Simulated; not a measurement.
# RbCd4Al3, PBE: a self-consistent calculation at fixed positions

Program: an electronic-structure code (development build), plane waves with its own PAW datasets. The cell is a known structure type with other elements put in, then strained and with its atoms displaced. It was generated, and needn't be a real material.

## Input

Lengths are in Å, energies in eV and positions fractional. Keys for the starting density, mixing and convergence are left out.

```yaml
crystal:
  lattice:
    - [4.223717, 0.124343, -0.011731]
    - [-2.004174, 3.719998, -0.117493]
    - [-2.108247, 0.806565, 11.883273]
  atoms:
    - { symbol: Rb, position: [0.473035, 0.45849, 0.484379] }
    - { symbol: Cd, position: [0.120629, 0.935267, 0.261653] }
    - { symbol: Cd, position: [0.903191, 0.072067, 0.72433] }
    - { symbol: Cd, position: [0.319903, 0.719349, 0.91525] }
    - { symbol: Cd, position: [0.712282, 0.291975, 0.090364] }
    - { symbol: Al, position: [0.23452, 0.779077, 0.687771] }
    - { symbol: Al, position: [0.73378, 0.245143, 0.307978] }
    - { symbol: Al, position: [0.003085, 0.026146, 0.007266] }
kpoints:
  mp_grid: { grid: [5, 5, 2], shift: [0.5, 0.5, 0.5] }
magnetization:
  spin_polarized: false
scf:
  occupations: { method: fermi_dirac }
  lower_state_search: "off"
hamiltonian:
  pseudopotentials: { kind: paw }
  xc: pbe
basis:
  ecutwfc: 420
```

## Result

- Free energy: -37893.6953 eV per cell, -4736.7119 eV per atom (its zero depends on the PAW datasets)
- Energy extrapolated to zero smearing: -37893.6412 eV per cell
- Valence electrons: 98
- k-points at the start of the run: 25
- Spin: not polarised

Electrons near each atom are the smooth valence density's integral over a sphere (radii in Å: Rb 1.40, Cd 1.40, Al 1.40). The spheres may overlap, only waves up to 11 Å⁻¹ are summed, and the values aren't ionic charges.

| Atom | Electrons |
|---|---|
| Rb 1 | 7.54 |
| Cd 2 | 18.98 |
| Cd 3 | 18.94 |
| Cd 4 | 18.84 |
| Cd 5 | 18.94 |
| Al 6 | 2.21 |
| Al 7 | 2.27 |
| Al 8 | 2.19 |

Long-wave Fourier components of the smooth valence density, as its integral over the cell times exp(-iG·r), in electrons:

| h k l | d, Å | Re | Im |
|---|---|---|---|
| 0 0 1 | 11.899 | 20.9 | -1.76 |
| 0 0 2 | 5.950 | -12.4 | -2.49 |
| 0 0 3 | 3.966 | 6.29 | -0.11 |
| 0 1 0 | 3.776 | 17.0 | -1.96 |
| 1 0 0 | 3.741 | 9.27 | -1.66 |
| 1 0 -1 | 3.720 | -2.94 | 0.28 |
| 0 1 1 | 3.642 | -7.98 | 3.02 |
| 1 -1 -1 | 3.566 | 8.14 | -0.58 |
| 0 1 -1 | 3.558 | 1.37 | 1.45 |
| 1 -1 0 | 3.544 | -7.79 | 0.31 |
| 1 0 1 | 3.434 | -7.95 | 1.33 |
| 1 0 -2 | 3.387 | -57.3 | 6.41 |
| 1 -1 -2 | 3.301 | -9.15 | 1.56 |
| 1 -1 1 | 3.248 | -58.1 | 2.77 |

This state isn't known to be the ground state.
